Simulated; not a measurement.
# Ta4C4, a composed functional: a self-consistent calculation at fixed positions

Program: an electronic-structure code (development build), plane waves with its own PAW datasets. The cell is strained, with displaced atoms. It was generated, and needn't be a real material.

## Input

Lengths are in Å, energies in eV and positions fractional. Keys for the starting density, mixing and convergence are left out.

```yaml
crystal:
  lattice:
    - [-4.33707, -0.029518, 0.019801]
    - [-0.019801, 0.059103, 4.475885]
    - [2.188153, 4.443486, 2.287145]
  atoms:
    - { symbol: Ta, position: [0.972813, 0.910188, 0.967246] }
    - { symbol: Ta, position: [0.472679, 0.456749, 0.998441] }
    - { symbol: Ta, position: [0.712609, 0.749269, 0.480933] }
    - { symbol: Ta, position: [0.279515, 0.257752, 0.468706] }
    - { symbol: C, position: [0.738714, 0.237789, 0.511886] }
    - { symbol: C, position: [0.308209, 0.726755, 0.527343] }
    - { symbol: C, position: [0.027509, 0.472995, 0.974015] }
    - { symbol: C, position: [0.451255, 0.033963, 0.008788] }
kpoints:
  mp_grid: { grid: [5, 5, 4], shift: [0.5, 0.0, 0.5] }
magnetization:
  spin_polarized: false
scf:
  occupations: { method: fermi_dirac }
  lower_state_search: "off"
hamiltonian:
  pseudopotentials: { kind: paw }
  xc:
    exchange: { pbe: { weight: 1.0, kappa: 0.813, mu: 0.1869 } }
    correlation: pbesol
basis:
  ecutwfc: 420
```

## Result

- Free energy: -40600.4210 eV per cell, -5075.0526 eV per atom (its zero depends on the PAW datasets)
- Energy extrapolated to zero smearing: -40600.3749 eV per cell
- Valence electrons: 68
- k-points at the start of the run: 50
- Spin: not polarised

Electrons near each atom are the smooth valence density's integral over a sphere (radii in Å: Ta 1.40, C 1.06). The spheres may overlap, only waves up to 11 Å⁻¹ are summed, and the values aren't ionic charges.

| Atom | Electrons |
|---|---|
| Ta 1 | 11.97 |
| Ta 2 | 12.30 |
| Ta 3 | 12.09 |
| Ta 4 | 11.91 |
| C 5 | 4.31 |
| C 6 | 4.25 |
| C 7 | 4.40 |
| C 8 | 4.27 |

Long-wave Fourier components of the smooth valence density, as its integral over the cell times exp(-iG·r), in electrons:

| h k l | d, Å | Re | Im |
|---|---|---|---|
| 0 0 1 | 4.398 | 0.07 | 0.18 |
| 0 1 1 | 4.032 | -2.39 | 1.81 |
| 0 1 0 | 3.946 | -1.73 | 1.12 |
| 1 0 -1 | 3.911 | 5.37 | -4.39 |
| 1 0 0 | 3.869 | -4.78 | -1.36 |
| 1 1 0 | 3.129 | -2.19 | 7.31 |
| 1 -1 -1 | 3.100 | -0.21 | -4.05 |
| 1 -1 -2 | 2.568 | 11.9 | -7.27 |
| 1 1 1 | 2.560 | 10.4 | 8.76 |
| 1 1 -1 | 2.539 | 11.5 | 3.06 |
| 1 -1 0 | 2.501 | 12.9 | -1.36 |
| 0 1 2 | 2.483 | -1.23 | 1.34 |
| 1 0 -2 | 2.444 | -3.47 | -2.95 |
| 0 1 -1 | 2.423 | 0.71 | 0.06 |

This state isn't known to be the ground state.
